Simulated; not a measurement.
# V, PBE: a self-consistent calculation at fixed positions

Program: an electronic-structure code (development build), plane waves with its own PAW datasets. The cell is a known structure type with other elements put in, then strained and with its atoms displaced. It was generated, and needn't be a real material.

## Input

Lengths are in Å, energies in eV and positions fractional. Keys for the starting density, mixing and convergence are left out.

```yaml
crystal:
  lattice:
    - [-1.523828, 1.510865, 1.538423]
    - [1.513315, -1.51237, 1.529415]
    - [1.53642, 1.524962, -1.539928]
  atoms:
    - { symbol: V, position: [0.978769, 0.180113, 0.059356] }
kpoints:
  mp_grid: { grid: [8, 8, 8], shift: [0.0, 0.5, 0.0] }
magnetization:
  spin_polarized: false
scf:
  occupations: { method: fermi_dirac }
  lower_state_search: "off"
hamiltonian:
  pseudopotentials: { kind: paw }
  xc: pbe
basis:
  ecutwfc: 420
```

## Result

- Free energy: -2912.4190 eV per cell, -2912.4190 eV per atom (its zero depends on the PAW datasets)
- Energy extrapolated to zero smearing: -2912.3886 eV per cell
- Valence electrons: 13
- k-points at the start of the run: 256
- Spin: not polarised

Electrons near each atom are the smooth valence density's integral over a sphere (radii in Å: V 1.40). The spheres may overlap, only waves up to 11 Å⁻¹ are summed, and the values aren't ionic charges.

| Atom | Electrons |
|---|---|
| V 1 | 12.37 |

Long-wave Fourier components of the smooth valence density, as its integral over the cell times exp(-iG·r), in electrons:

| h k l | d, Å | Re | Im |
|---|---|---|---|
| 1 0 -1 | 2.170 | 5.42 | 3.01 |
| 0 0 1 | 2.160 | 5.75 | -2.25 |
| 0 1 -1 | 2.159 | 4.47 | -4.24 |
| 1 0 0 | 2.157 | 6.10 | 0.82 |
| 0 1 0 | 2.155 | 2.61 | -5.57 |
| 1 -1 0 | 2.143 | 1.84 | 5.83 |
| 1 1 -1 | 1.534 | 3.16 | -2.28 |
| 1 -1 -1 | 1.525 | -0.26 | 3.85 |
| 1 -1 1 | 1.518 | 2.40 | 2.98 |
| 1 1 -2 | 1.254 | 2.46 | -0.64 |
| 1 0 -2 | 1.252 | 1.62 | 1.95 |
| 2 0 -1 | 1.250 | 2.02 | 1.51 |
| 0 1 -2 | 1.248 | 2.33 | -0.94 |
| 1 1 0 | 1.248 | 1.36 | -2.11 |

This state isn't known to be the ground state.
